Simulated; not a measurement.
# Dy9Ga6, PBE: a self-consistent calculation at fixed positions

Program: an electronic-structure code (development build), plane waves with its own PAW datasets. The cell is a crystal's, with a point defect. It was generated, and needn't be a real material.

## Input

Lengths are in Å, energies in eV and positions fractional. Keys for the starting density, mixing and convergence are left out.

```yaml
crystal:
  lattice:
    - [4.303425, 7.405652, 0.018517]
    - [-4.225314, 7.360554, 0.045621]
    - [-0.020346, 0.027797, 6.51842]
  atoms:
    - { symbol: Dy, position: [0.67184, 0.655683, 0.005667] }
    - { symbol: Dy, position: [0.304337, 0.355603, 0.476453] }
    - { symbol: Dy, position: [0.674342, 0.656732, 0.481505] }
    - { symbol: Dy, position: [0.236374, 0.75095, 0.24917] }
    - { symbol: Dy, position: [0.249698, 0.993488, 0.719736] }
    - { symbol: Dy, position: [0.013033, 0.244997, 0.238096] }
    - { symbol: Dy, position: [0.747071, 0.237831, 0.735497] }
    - { symbol: Dy, position: [0.737381, 0.999686, 0.256307] }
    - { symbol: Dy, position: [0.009367, 0.740047, 0.768493] }
    - { symbol: Ga, position: [0.597938, 0.39751, 0.236494] }
    - { symbol: Ga, position: [0.616143, 0.019071, 0.741307] }
    - { symbol: Ga, position: [0.014805, 0.599908, 0.220957] }
    - { symbol: Ga, position: [0.382409, 0.620618, 0.767404] }
    - { symbol: Ga, position: [0.387168, 0.014238, 0.250056] }
    - { symbol: Ga, position: [0.98872, 0.385542, 0.768123] }
kpoints:
  mp_grid: { grid: [3, 3, 3], shift: [0.0, 0.0, 0.0] }
magnetization:
  spin_polarized: false
scf:
  occupations: { method: fermi_dirac }
  lower_state_search: "off"
hamiltonian:
  pseudopotentials: { kind: paw }
  xc: pbe
basis:
  ecutwfc: 420
```

## Result

- Free energy: -118118.9086 eV per cell, -7874.5939 eV per atom (its zero depends on the PAW datasets)
- Energy extrapolated to zero smearing: -118115.5807 eV per cell
- Valence electrons: 258
- k-points at the start of the run: 14
- Spin: not polarised

Electrons near each atom are the smooth valence density's integral over a sphere (radii in Å: Dy 1.40, Ga 1.40). The spheres may overlap, only waves up to 11 Å⁻¹ are summed, and the values aren't ionic charges.

| Atom | Electrons |
|---|---|
| Dy 1 | 17.97 |
| Dy 2 | 17.91 |
| Dy 3 | 17.95 |
| Dy 4 | 17.90 |
| Dy 5 | 17.89 |
| Dy 6 | 17.90 |
| Dy 7 | 17.92 |
| Dy 8 | 17.87 |
| Dy 9 | 17.91 |
| Ga 10 | 11.99 |
| Ga 11 | 12.01 |
| Ga 12 | 12.11 |
| Ga 13 | 12.01 |
| Ga 14 | 12.04 |
| Ga 15 | 12.01 |

Long-wave Fourier components of the smooth valence density, as the integral over the cell of the density times exp(-iG·r), in electrons:

| h k l | d, Å | Re | Im |
|---|---|---|---|
| 1 0 0 | 7.419 | 0.13 | 11.3 |
| 1 1 0 | 7.383 | -3.92 | -11.9 |
| 0 1 0 | 7.351 | -7.53 | 14.4 |
| 0 0 1 | 6.518 | -14.4 | -5.72 |
| 1 1 1 | 4.907 | 7.72 | -3.51 |
| 0 1 1 | 4.901 | 0.38 | 19.1 |
| 1 0 -1 | 4.900 | 13.7 | 12.3 |
| 1 0 1 | 4.894 | 7.02 | 17.8 |
| 1 1 -1 | 4.865 | 7.27 | -18.2 |
| 0 1 -1 | 4.854 | 1.53 | 11.9 |
| 2 1 0 | 4.282 | -13.8 | -1.75 |
| 1 -1 0 | 4.264 | -17.2 | 1.03 |
| 1 2 0 | 4.243 | -11.3 | 5.35 |
| 2 0 0 | 3.710 | -29.5 | -24.0 |

This state isn't known to be the ground state. Spin polarisation was switched off, and a magnetic state may lie much lower.
